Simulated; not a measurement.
# N2H8As2O4, r2SCAN: a self-consistent calculation at fixed positions

Program: an electronic-structure code (development build), plane waves with its own PAW datasets. The cell is a known structure type with other elements put in, then strained and with its atoms displaced. It was generated, and needn't be a real material.

## Input

Lengths are in Å, energies in eV and positions fractional. Keys for the starting density, mixing and convergence are left out.

```yaml
crystal:
  lattice:
    - [6.165527, 0.014414, 0.06063]
    - [0.014414, 6.273521, 0.060363]
    - [0.036078, 0.035919, 3.624306]
  atoms:
    - { symbol: "N", position: [0.983109, 0.001254, 0.499996] }
    - { symbol: "N", position: [0.494631, 0.507207, 0.525971] }
    - { symbol: H, position: [0.026591, 0.121569, 0.308283] }
    - { symbol: H, position: [0.109861, 0.962534, 0.708081] }
    - { symbol: H, position: [0.975371, 0.892173, 0.340701] }
    - { symbol: H, position: [0.886225, 0.034567, 0.679997] }
    - { symbol: H, position: [0.52859, 0.383021, 0.671802] }
    - { symbol: H, position: [0.615234, 0.539893, 0.301232] }
    - { symbol: H, position: [0.462684, 0.612853, 0.668153] }
    - { symbol: H, position: [0.397216, 0.462077, 0.321773] }
    - { symbol: As, position: [0.992835, 0.488403, 0.87112] }
    - { symbol: As, position: [0.507732, 0.000721, 0.123723] }
    - { symbol: O, position: [0.345296, 0.857546, 0.889602] }
    - { symbol: O, position: [0.853546, 0.636108, 0.117526] }
    - { symbol: O, position: [0.637456, 0.149502, 0.871399] }
    - { symbol: O, position: [0.133453, 0.361032, 0.114198] }
kpoints:
  mp_grid: { grid: [3, 3, 5], shift: [0.0, 0.0, 0.0] }
magnetization:
  spin_polarized: false
scf:
  occupations: { method: tetrahedron }
  lower_state_search: "off"
hamiltonian:
  pseudopotentials: { kind: paw }
  xc: r2scan
basis:
  ecutwfc: 500
```

## Result

- Free energy: -12895.2235 eV per cell, -805.9515 eV per atom (its zero depends on the PAW datasets)
- Valence electrons: 72
- k-points at the start of the run: 23
- Spin: not polarised

Electrons near each atom are the smooth valence density's integral over a sphere (radii in Å: N 1.02, H 0.66, As 1.40, O 0.95). The spheres may overlap, only waves up to 11 Å⁻¹ are summed, and the values aren't ionic charges.

| Atom | Electrons |
|---|---|
| N 1 | 5.85 |
| N 2 | 5.88 |
| H 3 | 0.89 |
| H 4 | 0.78 |
| H 5 | 1.19 |
| H 6 | 1.20 |
| H 7 | 1.08 |
| H 8 | 0.79 |
| H 9 | 1.29 |
| H 10 | 0.96 |
| As 11 | 16.96 |
| As 12 | 16.37 |
| O 13 | 5.86 |
| O 14 | 5.96 |
| O 15 | 6.02 |
| O 16 | 6.11 |

Long-wave Fourier components of the smooth valence density, as its integral over the cell times exp(-iG·r), in electrons:

| h k l | d, Å | Re | Im |
|---|---|---|---|
| 0 1 0 | 6.273 | -0.45 | -1.07 |
| 1 0 0 | 6.165 | 0.34 | 1.51 |
| 1 1 0 | 4.406 | -19.3 | -0.90 |
| 1 -1 0 | 4.387 | -20.4 | 0.94 |
| 0 0 1 | 3.623 | 19.9 | 1.06 |
| 0 1 1 | 3.164 | 0.79 | -7.46 |
| 1 0 1 | 3.151 | 0.33 | 5.86 |
| 0 2 0 | 3.136 | 25.9 | 1.14 |
| 0 1 -1 | 3.111 | -1.01 | 6.24 |
| 1 0 -1 | 3.097 | -0.09 | -5.86 |
| 2 0 0 | 3.082 | 25.4 | 0.56 |
| 1 1 1 | 2.837 | -25.6 | 6.76 |
| 1 2 0 | 2.800 | 13.9 | 3.33 |
| 1 -1 1 | 2.794 | -25.5 | -7.60 |

This state isn't known to be the ground state.
